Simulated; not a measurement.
# NaBeSb3, PBE: a self-consistent calculation at fixed positions

Program: an electronic-structure code (development build), plane waves with its own PAW datasets. The cell is a known structure type with other elements put in, then strained and with its atoms displaced. It was generated, and needn't be a real material.

## Input

Lengths are in Å, energies in eV and positions fractional. Keys for the starting density, mixing and convergence are left out.

```yaml
crystal:
  lattice:
    - [4.380956, 0.024019, 0.123485]
    - [0.024019, 4.39429, 0.025056]
    - [0.123485, 0.025056, 4.300295]
  atoms:
    - { symbol: Na, position: [0.459028, 0.458761, 0.523118] }
    - { symbol: Be, position: [0.995227, 0.006071, 0.951238] }
    - { symbol: Sb, position: [0.020638, 0.002195, 0.5023] }
    - { symbol: Sb, position: [0.53494, 0.999966, 0.965378] }
    - { symbol: Sb, position: [0.04905, 0.454362, 0.014395] }
kpoints:
  mp_grid: { grid: [4, 4, 4], shift: [0.5, 0.0, 0.0] }
magnetization:
  spin_polarized: false
scf:
  occupations: { method: fermi_dirac }
  lower_state_search: "off"
hamiltonian:
  pseudopotentials: { kind: paw }
  xc: pbe
basis:
  ecutwfc: 420
```

## Result

- Free energy: -21024.6996 eV per cell, -4204.9399 eV per atom (its zero depends on the PAW datasets)
- Energy extrapolated to zero smearing: -21024.6709 eV per cell
- Valence electrons: 56
- k-points at the start of the run: 32
- Spin: not polarised

Electrons near each atom are the smooth valence density's integral over a sphere (radii in Å: Na 1.40, Be 1.31, Sb 1.40). The spheres may overlap, only waves up to 11 Å⁻¹ are summed, and the values aren't ionic charges.

| Atom | Electrons |
|---|---|
| Na 1 | 8.63 |
| Be 2 | 3.91 |
| Sb 3 | 13.62 |
| Sb 4 | 13.54 |
| Sb 5 | 13.55 |

Long-wave Fourier components of the smooth valence density, as its integral over the cell times exp(-iG·r), in electrons:

| h k l | d, Å | Re | Im |
|---|---|---|---|
| 0 1 0 | 4.394 | 5.81 | -5.38 |
| 1 0 0 | 4.375 | 5.01 | -4.37 |
| 0 0 1 | 4.295 | 4.70 | 3.03 |
| 1 0 1 | 3.156 | -2.44 | -1.18 |
| 1 1 0 | 3.117 | -2.43 | 4.23 |
| 0 1 1 | 3.088 | -1.73 | 1.43 |
| 1 -1 0 | 3.084 | 0.08 | 6.13 |
| 0 1 -1 | 3.054 | -1.81 | -2.93 |
| 1 0 -1 | 2.982 | -1.45 | 5.27 |
| 1 1 1 | 2.583 | -28.4 | 0.02 |
| 1 -1 1 | 2.544 | -26.8 | 7.01 |
| 1 -1 -1 | 2.468 | -26.1 | 6.54 |
| 1 1 -1 | 2.466 | -25.8 | -0.31 |
| 0 2 0 | 2.197 | 23.7 | 6.09 |

This state isn't known to be the ground state.
